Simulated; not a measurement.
# Cr2O2S4Nd2, PBE +U: a self-consistent calculation at fixed positions

Program: an electronic-structure code (development build), plane waves with its own PAW datasets. The cell is a slab in vacuum. It was generated, and needn't be a real material.

## Input

Lengths are in Å, energies in eV and positions fractional. Keys for the starting density, mixing and convergence are left out.

```yaml
crystal:
  lattice:
    - [5.840412, 0.0, 0.0]
    - [-1.254213, -8.8039, 0.0]
    - [0.0, 0.0, 19.82704523]
  atoms:
    - { symbol: Cr, position: [0.11637, 0.390658, 0.54209469], spin: 3.0 }
    - { symbol: Cr, position: [0.142198, 0.898503, 0.54205911], spin: 3.0 }
    - { symbol: O, position: [0.40396, 0.859775, 0.50272766] }
    - { symbol: O, position: [0.845604, 0.926487, 0.57129265] }
    - { symbol: S, position: [0.89825, 0.792794, 0.42870735] }
    - { symbol: S, position: [0.152133, 0.14922, 0.48106168] }
    - { symbol: Nd, position: [0.572502, 0.669419, 0.55207291], spin: 3.0 }
    - { symbol: Nd, position: [0.644401, 0.097586, 0.52787174], spin: 3.0 }
    - { symbol: S, position: [0.277705, 0.51564, 0.43895082] }
    - { symbol: S, position: [0.777543, 0.427171, 0.47806069] }
kpoints:
  mp_grid: { grid: [3, 2, 1], shift: [0.5, 0.5, 0.0] }
magnetization:
  spin_polarized: true
scf:
  occupations: { method: gaussian, width: 0.0135 }
hamiltonian:
  pseudopotentials: { kind: paw }
  xc: pbe
  hubbard:
    sites:
      - { species: Cr, l: d, u_eff: 1.7 }
      - { species: Nd, l: f, u_eff: 3.89 }
    projectors: all-electron-ortho-atomic
efield:
  axis: 3
  dipole_correction: true
basis:
  ecutwfc: 420
```

## Result

- Free energy: -26159.0121 eV per cell, -2615.9012 eV per atom (its zero depends on the PAW datasets)
- Energy extrapolated to zero smearing: -26159.0113 eV per cell
- Valence electrons: 92
- k-points at the start of the run: 3
- Spin: collinear
- Total spin moment of the cell: about 13.4 μB

Electrons near each atom are the smooth valence density's integral over a sphere (radii in Å: Cr 1.40, O 0.95, S 1.32, Nd 1.40). The spheres may overlap, only waves up to 11 Å⁻¹ are summed, and the values aren't ionic charges. The spin moments are the program's own, from other spheres that don't overlap.

| Atom | Electrons | Spin moment, μB |
|---|---|---|
| Cr 1 | 13.02 | 3.47 |
| Cr 2 | 13.78 | 2.47 |
| O 3 | 5.69 | -0.08 |
| O 4 | 5.66 | -0.09 |
| S 5 | 4.91 | -0.67 |
| S 6 | 5.20 | -0.22 |
| Nd 7 | 11.41 | 3.02 |
| Nd 8 | 11.43 | 2.95 |
| S 9 | 4.99 | -0.10 |
| S 10 | 5.13 | -0.13 |

Long-wave Fourier components of the smooth valence density, as its integral over the cell times exp(-iG·r), in electrons:

| h k l | d, Å | Re | Im |
|---|---|---|---|
| 0 0 1 | 19.827 | -86.9 | 10.2 |
| 0 0 2 | 9.914 | 73.1 | -19.1 |
| 0 1 0 | 8.804 | 7.88 | 9.37 |
| 0 1 1 | 8.046 | -9.33 | -4.07 |
| 0 1 -1 | 8.046 | -6.09 | -12.1 |
| 0 0 3 | 6.609 | -54.0 | 25.7 |
| 0 1 2 | 6.583 | 10.3 | -2.57 |
| 0 1 -2 | 6.583 | 4.14 | 11.9 |
| 1 0 0 | 5.782 | 5.85 | -4.11 |
| 1 0 1 | 5.551 | -5.87 | 4.10 |
| 1 0 -1 | 5.551 | -4.45 | 4.54 |
| 0 1 3 | 5.285 | -10.6 | 8.88 |
| 0 1 -3 | 5.285 | -2.28 | -9.33 |
| 1 -1 0 | 5.180 | 2.82 | 11.0 |

A later search on this cell and these settings reached a state 3.8 meV per atom lower, so the state above isn't the ground state. An open f shell has many self-consistent states, and a run often ends in a higher one.
